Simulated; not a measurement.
# F6MnCs2K, PBE +U: a self-consistent calculation at fixed positions

Program: an electronic-structure code (development build), plane waves with its own PAW datasets. The cell is a crystal's, with a point defect. It was generated, and needn't be a real material.

## Input

Lengths are in Å, energies in eV and positions fractional. Keys for the starting density, mixing and convergence are left out.

```yaml
crystal:
  lattice:
    - [0.10145, 6.061961, 0.03554]
    - [6.247776, 0.10145, -0.042812]
    - [3.205995, 3.055654, -4.432214]
  atoms:
    - { symbol: F, position: [0.23116, 0.204996, 0.568594] }
    - { symbol: F, position: [0.780519, 0.789173, 0.457259] }
    - { symbol: F, position: [0.216228, 0.194459, 0.010199] }
    - { symbol: F, position: [0.200973, 0.778074, 0.023568] }
    - { symbol: Mn, position: [0.795219, 0.798541, 0.998193], spin: 4.5 }
    - { symbol: F, position: [0.787178, 0.236448, 0.990024] }
    - { symbol: Cs, position: [0.271176, 0.756956, 0.499392] }
    - { symbol: Cs, position: [0.746887, 0.235734, 0.492865] }
    - { symbol: F, position: [0.024813, 0.004264, 0.008271] }
    - { symbol: K, position: [0.494143, 0.470205, 0.01736] }
kpoints:
  mp_grid: { grid: [4, 4, 4], shift: [0.0, 0.5, 0.0] }
magnetization:
  spin_polarized: true
scf:
  occupations: { method: fermi_dirac }
hamiltonian:
  pseudopotentials: { kind: paw }
  xc: pbe
  hubbard:
    projectors: all-electron-ortho-atomic
    sites: [{ species: Mn, l: d, u_eff: 5.09 }]
basis:
  ecutwfc: 420
```

## Result

- Free energy: -21621.6622 eV per cell, -2162.1662 eV per atom (its zero depends on the PAW datasets)
- Energy extrapolated to zero smearing: -21621.6201 eV per cell
- Valence electrons: 84
- k-points at the start of the run: 32
- Spin: collinear
- Total spin moment of the cell: about 4.0 μB

Electrons near each atom are the smooth valence density's integral over a sphere (radii in Å: F 0.96, Mn 1.40, Cs 1.40, K 1.40). The spheres may overlap, only waves up to 11 Å⁻¹ are summed, and the values aren't ionic charges. The spin moments are the program's own, from other spheres that don't overlap.

| Atom | Electrons | Spin moment, μB |
|---|---|---|
| F 1 | 6.68 | -0.03 |
| F 2 | 6.67 | -0.03 |
| F 3 | 6.63 | -0.27 |
| F 4 | 6.63 | -0.28 |
| Mn 5 | 13.80 | 4.05 |
| F 6 | 6.66 | -0.13 |
| Cs 7 | 6.71 | 0.03 |
| Cs 8 | 6.71 | 0.04 |
| F 9 | 6.61 | -0.63 |
| K 10 | 8.06 | 0.01 |

Eigenvalues of the Hubbard occupation matrices (spin up; spin down):

- Mn 5 3d: 0.98 1.00 1.00 1.00 1.00; 0.02 0.02 0.02 0.03 0.09

Long-wave Fourier components of the smooth valence density, as its integral over the cell times exp(-iG·r), in electrons:

| h k l | d, Å | Re | Im |
|---|---|---|---|
| 0 1 1 | 5.138 | 7.90 | 4.28 |
| 0 1 0 | 5.070 | 11.3 | 4.33 |
| 1 0 0 | 5.029 | 8.75 | 4.63 |
| 1 0 1 | 4.973 | 9.28 | 4.55 |
| 0 0 1 | 4.428 | 21.3 | -1.11 |
| 1 1 1 | 4.422 | 12.1 | 1.12 |
| 1 -1 0 | 4.278 | 21.7 | -3.18 |
| 1 1 2 | 3.131 | 3.27 | 2.81 |
| 1 1 0 | 3.127 | 4.07 | 2.90 |
| 0 2 1 | 3.122 | 4.35 | 4.70 |
| 1 -1 -1 | 3.105 | 12.2 | -3.07 |
| 1 -1 1 | 3.049 | 11.5 | -2.42 |
| 2 0 1 | 3.030 | 3.13 | -1.10 |
| 1 2 2 | 2.687 | -7.37 | -5.09 |

This state isn't known to be the ground state.
